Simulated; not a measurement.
# Cu2B2O8, a composed functional: a self-consistent calculation at fixed positions

Program: an electronic-structure code (development build), plane waves with its own PAW datasets. The cell is a known structure type with other elements put in, at an estimated volume. It was generated, and needn't be a real material.

## Input

Lengths are in Å, energies in eV and positions fractional. Keys for the starting density, mixing and convergence are left out.

```yaml
crystal:
  lattice:
    - [-3.00619818, 3.00619818, 2.6491274]
    - [3.00619818, -3.00619818, 2.6491274]
    - [3.00619818, 3.00619818, -2.6491274]
  atoms:
    - { symbol: Cu, position: [0.875, 0.125, 0.75] }
    - { symbol: Cu, position: [0.125, 0.875, 0.25] }
    - { symbol: B, position: [0.625, 0.375, 0.25] }
    - { symbol: B, position: [0.375, 0.625, 0.75] }
    - { symbol: O, position: [0.2706, 0.1994, 0.0712] }
    - { symbol: O, position: [0.1994, 0.6282, 0.9288] }
    - { symbol: O, position: [0.6282, 0.1994, 0.4288] }
    - { symbol: O, position: [0.1994, 0.2706, 0.5712] }
    - { symbol: O, position: [0.7294, 0.8006, 0.9288] }
    - { symbol: O, position: [0.8006, 0.7294, 0.4288] }
    - { symbol: O, position: [0.3718, 0.8006, 0.5712] }
    - { symbol: O, position: [0.8006, 0.3718, 0.0712] }
kpoints:
  mp_grid: { grid: [5, 5, 4], shift: [0.0, 0.0, 0.0] }
magnetization:
  spin_polarized: false
scf:
  occupations: { method: fermi_dirac, width: 0.0253 }
  lower_state_search: "off"
hamiltonian:
  pseudopotentials: { kind: paw }
  xc:
    exchange: { pbe: { weight: 1.0, kappa: 1.175, mu: 0.1625 } }
    correlation: pbesol
basis:
  ecutwfc: 420
```

## Result

- Free energy: -18030.6645 eV per cell, -1502.5554 eV per atom (its zero depends on the PAW datasets)
- Energy extrapolated to zero smearing: -18030.6522 eV per cell
- Valence electrons: 92
- k-points at the start of the run: 33
- Spin: not polarised

Electrons near each atom are the smooth valence density's integral over a sphere (radii in Å: Cu 1.40, B 1.15, O 0.95). The spheres may overlap, only waves up to 11 Å⁻¹ are summed, and the values aren't ionic charges.

| Atom | Electrons |
|---|---|
| Cu 1 | 19.47 |
| Cu 2 | 19.47 |
| B 3 | 5.75 |
| B 4 | 5.75 |
| O 5 | 5.72 |
| O 6 | 5.72 |
| O 7 | 5.72 |
| O 8 | 5.72 |
| O 9 | 5.72 |
| O 10 | 5.72 |
| O 11 | 5.72 |
| O 12 | 5.72 |

Long-wave Fourier components of the smooth valence density, as its integral over the cell times exp(-iG·r), in electrons:

| h k l | d, Å | Re | Im |
|---|---|---|---|
| 1 0 -1 | 3.975 | 18.0 | 0.00 |
| 0 1 0 | 3.975 | 18.0 | 0.00 |
| 0 1 -1 | 3.975 | -18.0 | 0.00 |
| 1 0 0 | 3.975 | 18.0 | 0.00 |
| 1 -1 1 | 3.006 | -37.4 | 0.00 |
| 1 -1 -1 | 3.006 | 37.4 | 0.00 |
| 2 -1 -1 | 2.398 | 7.92 | 0.00 |
| 0 1 1 | 2.398 | 7.91 | 0.00 |
| 0 1 -2 | 2.398 | -7.92 | 0.00 |
| 1 0 1 | 2.398 | -7.91 | 0.00 |
| 1 0 -2 | 2.398 | -7.92 | 0.00 |
| 1 -2 0 | 2.398 | -7.92 | 0.00 |
| 1 -2 1 | 2.398 | -7.92 | 0.00 |
| 2 -1 0 | 2.398 | -7.92 | 0.00 |

This state isn't known to be the ground state.
